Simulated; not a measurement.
# NaZn4As3, r2SCAN: a self-consistent calculation at fixed positions

Program: an electronic-structure code (development build), plane waves with its own PAW datasets. The cell is a known structure type with other elements put in, at an estimated volume, with no exact symmetry. It was generated, and needn't be a real material.

## Input

Lengths are in Å, energies in eV and positions fractional. Keys for the starting density, mixing and convergence are left out.

```yaml
crystal:
  lattice:
    - [2.01623698, 3.65533034, -0.04860981]
    - [-2.06320419, 3.68244662, -0.0797482]
    - [0.09745926, -2.64061151, 11.51058739]
  atoms:
    - { symbol: Na, position: [0.502125, 0.503236, 0.499294] }
    - { symbol: Zn, position: [0.095904, 0.097005, 0.278908] }
    - { symbol: Zn, position: [0.918979, 0.900119, 0.724241] }
    - { symbol: Zn, position: [0.296926, 0.302975, 0.899797] }
    - { symbol: Zn, position: [0.704731, 0.687094, 0.097503] }
    - { symbol: As, position: [0.224657, 0.213685, 0.676936] }
    - { symbol: As, position: [0.771602, 0.783511, 0.321343] }
    - { symbol: As, position: [0.997814, 0.984807, 0.003778] }
kpoints:
  mp_grid: { grid: [5, 5, 2], shift: [0.5, 0.5, 0.5] }
magnetization:
  spin_polarized: false
scf:
  occupations: { method: fermi_dirac, width: 0.0182 }
  lower_state_search: "off"
hamiltonian:
  pseudopotentials: { kind: paw }
  xc: r2scan
basis:
  ecutwfc: 500
```

## Result

- Free energy: -29387.7043 eV per cell, -3673.4630 eV per atom (its zero depends on the PAW datasets)
- Energy extrapolated to zero smearing: -29387.7043 eV per cell
- Valence electrons: 102
- k-points at the start of the run: 25
- Spin: not polarised

Electrons near each atom are the smooth valence density's integral over a sphere (radii in Å: Na 1.40, Zn 1.40, As 1.40). The spheres may overlap, only waves up to 11 Å⁻¹ are summed, and the values aren't ionic charges.

| Atom | Electrons |
|---|---|
| Na 1 | 8.19 |
| Zn 2 | 11.30 |
| Zn 3 | 11.28 |
| Zn 4 | 11.11 |
| Zn 5 | 11.14 |
| As 6 | 14.24 |
| As 7 | 14.26 |
| As 8 | 14.17 |

Long-wave Fourier components of the smooth valence density, as its integral over the cell times exp(-iG·r), in electrons:

| h k l | d, Å | Re | Im |
|---|---|---|---|
| 0 0 1 | 11.462 | 8.00 | -0.26 |
| 0 0 2 | 5.731 | -8.40 | -0.22 |
| 0 0 3 | 3.821 | 31.0 | -0.97 |
| 1 1 -1 | 3.660 | 16.3 | 1.29 |
| 1 1 0 | 3.562 | -10.2 | -0.09 |
| 0 1 0 | 3.554 | 17.3 | 1.20 |
| 0 1 -1 | 3.529 | -10.9 | 0.89 |
| 1 0 0 | 3.526 | 17.6 | -0.39 |
| 1 0 -1 | 3.475 | -10.6 | 0.10 |
| 1 1 -2 | 3.416 | 30.2 | 1.86 |
| 0 1 1 | 3.274 | 26.1 | 1.08 |
| 1 0 1 | 3.273 | 29.1 | 0.82 |
| 0 1 -2 | 3.217 | -17.1 | 0.96 |
| 1 1 1 | 3.191 | -15.2 | 1.72 |

This state isn't known to be the ground state.
